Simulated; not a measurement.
# Au4Br4, PBE: a self-consistent calculation at fixed positions

Program: an electronic-structure code (development build), plane waves with its own PAW datasets. The cell is strained, with displaced atoms. It was generated, and needn't be a real material.

## Input

Lengths are in Å, energies in eV and positions fractional. Keys for the starting density, mixing and convergence are left out.

```yaml
crystal:
  lattice:
    - [-3.465744, 3.500959, 4.657461]
    - [3.498909, -3.499998, 4.681618]
    - [3.484013, 3.518267, -4.65674]
  atoms:
    - { symbol: Au, position: [0.994379, 0.029006, 0.001582] }
    - { symbol: Au, position: [0.036888, 0.502846, 0.013611] }
    - { symbol: Au, position: [0.473318, 0.002562, 0.498226] }
    - { symbol: Au, position: [0.039977, 0.004808, 0.487745] }
    - { symbol: Br, position: [0.437755, 0.198546, 0.275445] }
    - { symbol: Br, position: [0.184061, 0.422973, 0.7785] }
    - { symbol: Br, position: [0.54846, 0.835341, 0.744524] }
    - { symbol: Br, position: [0.833422, 0.599514, 0.268743] }
kpoints:
  mp_grid: { grid: [3, 3, 4], shift: [0.5, 0.0, 0.5] }
magnetization:
  spin_polarized: false
scf:
  occupations: { method: fermi_dirac }
  lower_state_search: "off"
hamiltonian:
  pseudopotentials: { kind: paw }
  xc: pbe
basis:
  ecutwfc: 420
```

## Result

- Free energy: -63729.8486 eV per cell, -7966.2311 eV per atom (its zero depends on the PAW datasets)
- Energy extrapolated to zero smearing: -63729.8486 eV per cell
- Valence electrons: 104
- k-points at the start of the run: 18
- Spin: not polarised

Electrons near each atom are the smooth valence density's integral over a sphere (radii in Å: Au 1.40, Br 1.40). The spheres may overlap, only waves up to 11 Å⁻¹ are summed, and the values aren't ionic charges.

| Atom | Electrons |
|---|---|
| Au 1 | 17.73 |
| Au 2 | 18.03 |
| Au 3 | 17.93 |
| Au 4 | 17.94 |
| Br 5 | 6.17 |
| Br 6 | 6.59 |
| Br 7 | 6.20 |
| Br 8 | 6.19 |

Long-wave Fourier components of the smooth valence density, as its integral over the cell times exp(-iG·r), in electrons:

| h k l | d, Å | Re | Im |
|---|---|---|---|
| 0 1 0 | 5.612 | 27.7 | -3.25 |
| 1 0 0 | 5.612 | 26.7 | -10.6 |
| 0 1 -1 | 5.611 | -29.4 | -2.59 |
| 1 0 -1 | 5.573 | 28.3 | 5.76 |
| 0 0 1 | 4.963 | -0.68 | -2.87 |
| 1 -1 0 | 4.938 | -0.07 | 0.29 |
| 1 1 -1 | 4.670 | -0.52 | 8.03 |
| 1 -1 1 | 3.510 | -13.8 | 11.4 |
| 1 -1 -1 | 3.491 | 14.0 | 13.5 |
| 1 1 0 | 3.410 | -10.7 | -3.25 |
| 0 2 -1 | 3.401 | 11.0 | -2.30 |
| 1 1 -2 | 3.392 | 10.4 | -6.30 |
| 2 0 -1 | 3.384 | -8.58 | -1.78 |
| 1 0 1 | 2.981 | 26.1 | -0.21 |

This state isn't known to be the ground state.
